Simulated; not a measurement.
# Ca4Co2, r2SCAN: a self-consistent calculation at fixed positions

Program: an electronic-structure code (development build), plane waves with its own PAW datasets. The cell is a known structure type with other elements put in, then strained and with its atoms displaced. It was generated, and needn't be a real material.

## Input

Lengths are in Å, energies in eV and positions fractional. Keys for the starting density, mixing and convergence are left out.

```yaml
crystal:
  lattice:
    - [-3.589439, 3.62644, 3.052537]
    - [3.60993, -3.562789, 3.002761]
    - [3.51641, 3.48976, -2.979128]
  atoms:
    - { symbol: Ca, position: [0.666971, 0.157318, 0.876306] }
    - { symbol: Ca, position: [0.180776, 0.327103, 0.543635] }
    - { symbol: Ca, position: [0.319448, 0.770474, 0.105107] }
    - { symbol: Ca, position: [0.843706, 0.682555, 0.465344] }
    - { symbol: Co, position: [0.173748, 0.188944, 0.019878] }
    - { symbol: Co, position: [0.770097, 0.770645, 0.015963] }
kpoints:
  mp_grid: { grid: [4, 4, 4], shift: [0.5, 0.5, 0.0] }
magnetization:
  spin_polarized: false
scf:
  occupations: { method: fermi_dirac }
  lower_state_search: "off"
hamiltonian:
  pseudopotentials: { kind: paw }
  xc: r2scan
basis:
  ecutwfc: 500
```

## Result

- Free energy: -17547.1030 eV per cell, -2924.5172 eV per atom (its zero depends on the PAW datasets)
- Energy extrapolated to zero smearing: -17546.9885 eV per cell
- Valence electrons: 74
- k-points at the start of the run: 32
- Spin: not polarised

Electrons near each atom are the smooth valence density's integral over a sphere (radii in Å: Ca 1.40, Co 1.39). The spheres may overlap, only waves up to 11 Å⁻¹ are summed, and the values aren't ionic charges.

| Atom | Electrons |
|---|---|
| Ca 1 | 8.48 |
| Ca 2 | 8.50 |
| Ca 3 | 8.50 |
| Ca 4 | 8.48 |
| Co 5 | 16.41 |
| Co 6 | 16.46 |

Long-wave Fourier components of the smooth valence density, as its integral over the cell times exp(-iG·r), in electrons:

| h k l | d, Å | Re | Im |
|---|---|---|---|
| 1 -1 0 | 5.087 | 24.2 | 3.99 |
| 0 0 1 | 4.983 | 27.0 | -2.33 |
| 1 0 0 | 4.659 | 9.19 | 0.71 |
| 0 1 0 | 4.630 | 6.03 | 2.33 |
| 1 0 -1 | 4.598 | 2.16 | 3.08 |
| 0 1 -1 | 4.564 | 5.52 | 0.99 |
| 1 -1 -1 | 3.562 | 12.3 | 7.07 |
| 1 -1 1 | 3.557 | 9.38 | 0.08 |
| 1 1 -1 | 3.027 | 2.02 | -7.17 |
| 2 -1 0 | 2.854 | 24.8 | -0.23 |
| 2 -1 -1 | 2.841 | -3.72 | 4.10 |
| 1 -2 0 | 2.834 | -7.69 | 0.77 |
| 1 0 1 | 2.824 | -5.65 | -0.27 |
| 0 1 1 | 2.819 | 21.7 | 2.31 |

This state isn't known to be the ground state.
